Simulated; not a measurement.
# K2Ir2, HSE06: a self-consistent calculation at fixed positions

Program: an electronic-structure code (development build), plane waves with its own PAW datasets. The cell is a known structure type with other elements put in, at an estimated volume. It was generated, and needn't be a real material.

## Input

Lengths are in Å, energies in eV and positions fractional. Keys for the starting density, mixing and convergence are left out.

```yaml
crystal:
  lattice:
    - [0.0, 4.833112, 0.0]
    - [4.190803, -2.416556, 0.0]
    - [1.394895, 2.416556, -7.888966]
  atoms:
    - { symbol: K, position: [0.0, 0.0, 0.0], spin: 0.0 }
    - { symbol: K, position: [0.0, 0.5, 0.5], spin: 0.0 }
    - { symbol: Ir, position: [0.5, 0.75, 0.75], spin: 1.0 }
    - { symbol: Ir, position: [0.5, 0.25, 0.25], spin: -1.0 }
kpoints:
  mp_grid: { grid: [3, 3, 1], shift: [0, 0, 0] }
magnetization:
  spin_polarized: true
scf:
  occupations: { method: cold, width: 0.1265 }
hamiltonian:
  pseudopotentials: { kind: paw }
  xc: hse06
basis:
  ecutwfc: 420
```

## Result

The hybrid ran on the mesh above. Its free energy and density were then corrected to a 5×4×3 mesh, by adding the change that a PBE run showed between the two meshes.

- Free energy: -26943.8128 eV per cell, -6735.9532 eV per atom (its zero depends on the PAW datasets)
- Valence electrons: 52
- k-points at the start of the run: 5
- Spin: collinear
- Total spin moment of the cell: about 0.0 μB

Electrons near each atom are the smooth valence density's integral over a sphere (radii in Å: K 1.40, Ir 1.40). The spheres may overlap, only waves up to 11 Å⁻¹ are summed, and the values aren't ionic charges. The spin moments are the program's own, from other spheres that don't overlap.

| Atom | Electrons | Spin moment, μB |
|---|---|---|
| K 1 | 7.84 | 0.00 |
| K 2 | 7.84 | 0.00 |
| Ir 3 | 15.52 | 1.89 |
| Ir 4 | 15.52 | -1.89 |

Long-wave Fourier components of the smooth valence density, as its integral over the cell times exp(-iG·r), in electrons:

| h k l | d, Å | Re | Im |
|---|---|---|---|
| 0 1 1 | 3.950 | -12.4 | 0.00 |
| 1 0 0 | 3.947 | -12.4 | 0.00 |
| 1 -1 1 | 3.947 | -12.4 | 0.00 |
| 0 0 2 | 3.945 | -12.4 | 0.00 |
| 0 1 -1 | 3.420 | 33.7 | 0.00 |
| 1 0 2 | 3.417 | 33.6 | 0.00 |
| 1 -1 -1 | 3.417 | 33.6 | 0.00 |
| 1 1 1 | 2.419 | 23.5 | 0.00 |
| 1 -2 0 | 2.419 | 23.2 | 0.00 |
| 2 -1 1 | 2.417 | 23.5 | 0.00 |
| 0 1 3 | 2.417 | 23.5 | 0.00 |
| 1 0 -2 | 2.416 | 23.6 | 0.00 |
| 1 -1 3 | 2.416 | 23.5 | 0.00 |
| 0 2 0 | 2.063 | -5.87 | 0.00 |

This state isn't known to be the ground state.
